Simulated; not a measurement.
# F6LaBrMg4Tl2Li2, r2SCAN: a self-consistent calculation at fixed positions

Program: an electronic-structure code (development build), plane waves with its own PAW datasets. The cell is a stack of two films. It was generated, and needn't be a real material.

## Input

Lengths are in Å, energies in eV and positions fractional. Keys for the starting density, mixing and convergence are left out.

```yaml
crystal:
  lattice:
    - [4.910581, -0.064291, 0.0684]
    - [-0.219501, -4.766748, 0.011892]
    - [0.176385, -0.040988, 12.397929]
  atoms:
    - { symbol: F, position: [0.857243, 0.151701, 0.225252] }
    - { symbol: F, position: [0.16283, 0.757725, 0.27425] }
    - { symbol: F, position: [0.714853, 0.831893, 0.398159] }
    - { symbol: F, position: [0.317384, 0.05781, 0.064649] }
    - { symbol: F, position: [0.036829, 0.448859, 0.024059] }
    - { symbol: F, position: [0.318353, 0.260074, 0.315592] }
    - { symbol: La, position: [0.598003, 0.585891, 0.151345] }
    - { symbol: Br, position: [0.00347, 0.019278, 0.336278] }
    - { symbol: Mg, position: [0.729628, 0.157651, 0.511533] }
    - { symbol: Mg, position: [0.203553, 0.671601, 0.767634] }
    - { symbol: Mg, position: [0.252547, 0.684618, 0.530556] }
    - { symbol: Mg, position: [0.711207, 0.220336, 0.767985] }
    - { symbol: Tl, position: [0.22457, 0.1936, 0.634975] }
    - { symbol: Tl, position: [0.714412, 0.699466, 0.894046] }
    - { symbol: Li, position: [0.754249, 0.663551, 0.648897] }
    - { symbol: Li, position: [0.225557, 0.154359, 0.916677] }
kpoints:
  mp_grid: { grid: [4, 4, 2], shift: [0.0, 0.0, 0.5] }
magnetization:
  spin_polarized: false
scf:
  occupations: { method: fermi_dirac }
  lower_state_search: "off"
hamiltonian:
  pseudopotentials: { kind: paw }
  xc: r2scan
basis:
  ecutwfc: 500
```

## Result

- Free energy: -44943.4038 eV per cell, -2808.9627 eV per atom (its zero depends on the PAW datasets)
- Energy extrapolated to zero smearing: -44943.3281 eV per cell
- Valence electrons: 132
- k-points at the start of the run: 16
- Spin: not polarised

Electrons near each atom are the smooth valence density's integral over a sphere (radii in Å: F 0.96, La 1.40, Br 1.40, Mg 1.40, Tl 1.40, Li 1.40). The spheres may overlap, only waves up to 11 Å⁻¹ are summed, and the values aren't ionic charges.

| Atom | Electrons |
|---|---|
| F 1 | 6.87 |
| F 2 | 6.88 |
| F 3 | 6.80 |
| F 4 | 6.67 |
| F 5 | 6.67 |
| F 6 | 6.72 |
| La 7 | 7.93 |
| Br 8 | 8.30 |
| Mg 9 | 8.99 |
| Mg 10 | 8.98 |
| Mg 11 | 8.92 |
| Mg 12 | 8.97 |
| Tl 13 | 11.57 |
| Tl 14 | 11.41 |
| Li 15 | 2.79 |
| Li 16 | 2.77 |

Long-wave Fourier components of the smooth valence density, as its integral over the cell times exp(-iG·r), in electrons:

| h k l | d, Å | Re | Im |
|---|---|---|---|
| 0 0 1 | 12.394 | -7.20 | 0.91 |
| 0 0 2 | 6.197 | -7.77 | 0.29 |
| 1 0 0 | 4.907 | 5.04 | -3.73 |
| 0 1 0 | 4.769 | 4.72 | -1.23 |
| 1 0 1 | 4.607 | -1.00 | 1.91 |
| 1 0 -1 | 4.519 | -0.50 | 7.77 |
| 0 1 1 | 4.460 | -12.2 | -4.11 |
| 0 1 -1 | 4.442 | -11.9 | 12.7 |
| 0 0 3 | 4.131 | 0.33 | 3.64 |
| 1 0 2 | 3.901 | -18.5 | 3.08 |
| 1 0 -2 | 3.795 | 11.5 | -0.21 |
| 0 1 2 | 3.791 | -14.4 | 6.33 |
| 0 1 -2 | 3.768 | 13.0 | -0.38 |
| 1 -1 0 | 3.478 | -3.12 | 4.47 |

This state isn't known to be the ground state.
